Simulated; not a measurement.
# Ca2, PBE: a self-consistent calculation at fixed positions

Program: an electronic-structure code (development build), plane waves with its own PAW datasets. The system is an isolated atom, molecule or cluster in a periodic box.

## Input

Lengths are in Å, energies in eV and positions fractional. Keys for the starting density, mixing and convergence are left out.

```yaml
crystal:
  lattice:
    - [11.449879, 0.0, 0.0]
    - [0.0, 12.268494, 0.0]
    - [0.0, 0.0, 12.621663]
  atoms:
    - { symbol: Ca, position: [0.33215, 0.193788, 0.334336] }
    - { symbol: Ca, position: [0.47487, 0.345722, 0.531395] }
kpoints:
  mp_grid: { grid: [1, 1, 1], shift: [0.0, 0.0, 0.0] }
magnetization:
  spin_polarized: false
scf:
  occupations: { method: fermi_dirac }
  lower_state_search: "off"
hamiltonian:
  pseudopotentials: { kind: paw }
  xc: pbe
basis:
  ecutwfc: 420
```

## Result

- Free energy: -3630.0057 eV per cell, -1815.0029 eV per atom (its zero depends on the PAW datasets)
- Energy extrapolated to zero smearing: -3629.9529 eV per cell
- Valence electrons: 20
- k-points at the start of the run: 1
- Spin: not polarised

Electrons near each atom are the smooth valence density's integral over a sphere (radii in Å: Ca 1.40). The spheres may overlap, only waves up to 11 Å⁻¹ are summed, and the values aren't ionic charges.

| Atom | Electrons |
|---|---|
| Ca 1 | 8.26 |
| Ca 2 | 8.26 |

Long-wave Fourier components of the smooth valence density, as its integral over the cell times exp(-iG·r), in electrons:

| h k l | d, Å | Re | Im |
|---|---|---|---|
| 0 0 1 | 12.622 | -14.1 | -6.30 |
| 0 1 0 | 12.268 | -2.07 | -16.6 |
| 1 0 0 | 11.450 | -13.9 | -9.61 |
| 0 1 1 | 8.797 | -2.40 | 7.80 |
| 0 1 -1 | 8.797 | 9.25 | 15.2 |
| 1 0 1 | 8.480 | 4.43 | 7.34 |
| 1 0 -1 | 8.480 | 17.3 | 3.23 |
| 1 1 0 | 8.371 | -4.95 | 9.45 |
| 1 -1 0 | 8.371 | 11.9 | -13.3 |
| 1 1 1 | 6.976 | 0.36 | -0.28 |
| 1 1 -1 | 6.976 | 0.98 | -16.2 |
| 1 -1 1 | 6.976 | -12.9 | 5.76 |
| 1 -1 -1 | 6.976 | -4.13 | 12.9 |
| 0 0 2 | 6.311 | 3.60 | 4.04 |

This state isn't known to be the ground state.
